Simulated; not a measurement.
# Yb4Ni2, a composed functional: a self-consistent calculation at fixed positions

Program: an electronic-structure code (development build), plane waves with its own PAW datasets. The cell is a known structure type with other elements put in, then strained and with its atoms displaced. It was generated, and needn't be a real material.

## Input

Lengths are in Å, energies in eV and positions fractional. Keys for the starting density, mixing and convergence are left out.

```yaml
crystal:
  lattice:
    - [0.001407, 0.008218, 5.253061]
    - [3.489285, -3.437142, 2.622185]
    - [3.47023, 3.419494, -2.62039]
  atoms:
    - { symbol: Yb, position: [0.677396, 0.494312, 0.815972] }
    - { symbol: Yb, position: [0.14072, 0.188309, 0.500346] }
    - { symbol: Yb, position: [0.328757, 0.515338, 0.200131] }
    - { symbol: Yb, position: [0.85391, 0.821466, 0.498864] }
    - { symbol: Ni, position: [0.29283, 0.000706, 0.021754] }
    - { symbol: Ni, position: [0.780826, 0.976236, 0.991478] }
kpoints:
  mp_grid: { grid: [4, 4, 4], shift: [0.0, 0.0, 0.0] }
magnetization:
  spin_polarized: false
scf:
  occupations: { method: cold, width: 0.0195 }
  lower_state_search: "off"
hamiltonian:
  pseudopotentials: { kind: paw }
  xc:
    exchange: { pbe: { weight: 1.0, kappa: 0.813, mu: 0.2278 } }
    correlation: pbe
basis:
  ecutwfc: 420
```

## Result

- Free energy: -66911.7829 eV per cell, -11151.9638 eV per atom (its zero depends on the PAW datasets)
- Energy extrapolated to zero smearing: -66911.7829 eV per cell
- Valence electrons: 132
- k-points at the start of the run: 36
- Spin: not polarised

Electrons near each atom are the smooth valence density's integral over a sphere (radii in Å: Yb 1.40, Ni 1.38). The spheres may overlap, only waves up to 11 Å⁻¹ are summed, and the values aren't ionic charges.

| Atom | Electrons |
|---|---|
| Yb 1 | 22.20 |
| Yb 2 | 22.19 |
| Yb 3 | 22.23 |
| Yb 4 | 22.22 |
| Ni 5 | 17.60 |
| Ni 6 | 17.63 |

Long-wave Fourier components of the smooth valence density, as its integral over the cell times exp(-iG·r), in electrons:

| h k l | d, Å | Re | Im |
|---|---|---|---|
| 0 1 0 | 4.900 | 8.01 | 3.07 |
| 0 0 1 | 4.875 | 5.85 | -2.18 |
| 1 1 0 | 4.194 | -1.56 | -0.17 |
| 1 0 -1 | 4.192 | 3.44 | 0.12 |
| 1 0 0 | 4.178 | 5.18 | 1.01 |
| 1 1 -1 | 4.165 | -6.69 | -0.24 |
| 0 1 1 | 3.480 | 4.01 | 2.14 |
| 0 1 -1 | 3.432 | -0.41 | 3.49 |
| 1 -1 -1 | 2.677 | -48.0 | -3.57 |
| 1 2 0 | 2.675 | -52.7 | 3.18 |
| 1 1 1 | 2.670 | 38.9 | -2.10 |
| 1 0 -2 | 2.666 | 51.4 | 1.97 |
| 1 -1 0 | 2.663 | 42.6 | 1.21 |
| 1 2 -1 | 2.657 | 45.0 | -1.81 |

This state isn't known to be the ground state.
